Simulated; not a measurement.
# C8Sc6Rh2, a composed functional: a self-consistent calculation at fixed positions

Program: an electronic-structure code (development build), plane waves with its own PAW datasets. The cell matches entry 1536110 of the Crystallography Open Database, at 0.979 times its volume per atom.

## Input

Lengths are in Å, energies in eV and positions fractional. Keys for the starting density, mixing and convergence are left out.

```yaml
crystal:
  lattice:
    - [2.78118243, 6.08607082, 0.0]
    - [2.78118243, -6.08607082, 0.0]
    - [1.54066266, 0.0, -5.34473992]
  atoms:
    - { symbol: C, position: [0.2888, 0.5484, 0.9222] }
    - { symbol: C, position: [0.4516, 0.7112, 0.0778] }
    - { symbol: C, position: [0.7112, 0.4516, 0.0778] }
    - { symbol: C, position: [0.5484, 0.2888, 0.9222] }
    - { symbol: Sc, position: [0.3101, 0.6899, 0.5] }
    - { symbol: Sc, position: [0.6899, 0.3101, 0.5] }
    - { symbol: Sc, position: [0.7575, 0.7575, 0.7575] }
    - { symbol: Sc, position: [0.2425, 0.2425, 0.2425] }
    - { symbol: C, position: [0.0494, 0.7914, 0.4205] }
    - { symbol: C, position: [0.2086, 0.9506, 0.5795] }
    - { symbol: C, position: [0.9506, 0.2086, 0.5795] }
    - { symbol: C, position: [0.7914, 0.0494, 0.4205] }
    - { symbol: Rh, position: [0.26674, 0.26674, 0.73315] }
    - { symbol: Rh, position: [0.73326, 0.73326, 0.26685] }
    - { symbol: Sc, position: [0.18895, 0.81105, 0.0] }
    - { symbol: Sc, position: [0.81105, 0.18895, 0.0] }
kpoints:
  mp_grid: { grid: [4, 4, 4], shift: [0.0, 0.0, 0.0] }
magnetization:
  spin_polarized: false
scf:
  occupations: { method: tetrahedron }
  lower_state_search: "off"
hamiltonian:
  pseudopotentials: { kind: paw }
  xc: { exchange: { b88: 0.35, rpw86: 0.65 }, correlation: pbe }
basis:
  ecutwfc: 420
```

## Result

- Free energy: -27813.4663 eV per cell, -1738.3416 eV per atom (its zero depends on the PAW datasets)
- Valence electrons: 132
- k-points at the start of the run: 24
- Spin: not polarised

Electrons near each atom are the smooth valence density's integral over a sphere (radii in Å: C 1.06, Sc 1.40, Rh 1.40). The spheres may overlap, only waves up to 11 Å⁻¹ are summed, and the values aren't ionic charges.

| Atom | Electrons |
|---|---|
| C 1 | 4.20 |
| C 2 | 4.20 |
| C 3 | 4.20 |
| C 4 | 4.20 |
| Sc 5 | 9.92 |
| Sc 6 | 9.92 |
| Sc 7 | 9.99 |
| Sc 8 | 9.99 |
| C 9 | 4.20 |
| C 10 | 4.20 |
| C 11 | 4.20 |
| C 12 | 4.20 |
| Rh 13 | 16.65 |
| Rh 14 | 16.65 |
| Sc 15 | 9.91 |
| Sc 16 | 9.91 |

Long-wave Fourier components of the smooth valence density, as its integral over the cell times exp(-iG·r), in electrons:

| h k l | d, Å | Re | Im |
|---|---|---|---|
| 1 -1 0 | 6.086 | 20.2 | 0.00 |
| 0 0 1 | 5.345 | -2.14 | 0.00 |
| 0 1 0 | 4.894 | -1.95 | 0.00 |
| 1 0 0 | 4.894 | -1.95 | 0.00 |
| 0 1 1 | 4.175 | 13.5 | 0.00 |
| 1 0 1 | 4.175 | 13.5 | 0.00 |
| 1 -1 1 | 4.016 | -1.99 | 0.00 |
| 1 -1 -1 | 4.016 | -1.99 | 0.00 |
| 1 -2 0 | 3.232 | -1.81 | 0.00 |
| 2 -1 0 | 3.232 | -1.81 | 0.00 |
| 0 1 -1 | 3.225 | -12.5 | 0.00 |
| 1 0 -1 | 3.225 | -12.5 | 0.00 |
| 2 -2 0 | 3.043 | 16.7 | 0.00 |
| 1 -2 -1 | 2.997 | -6.64 | 0.00 |

This state isn't known to be the ground state.
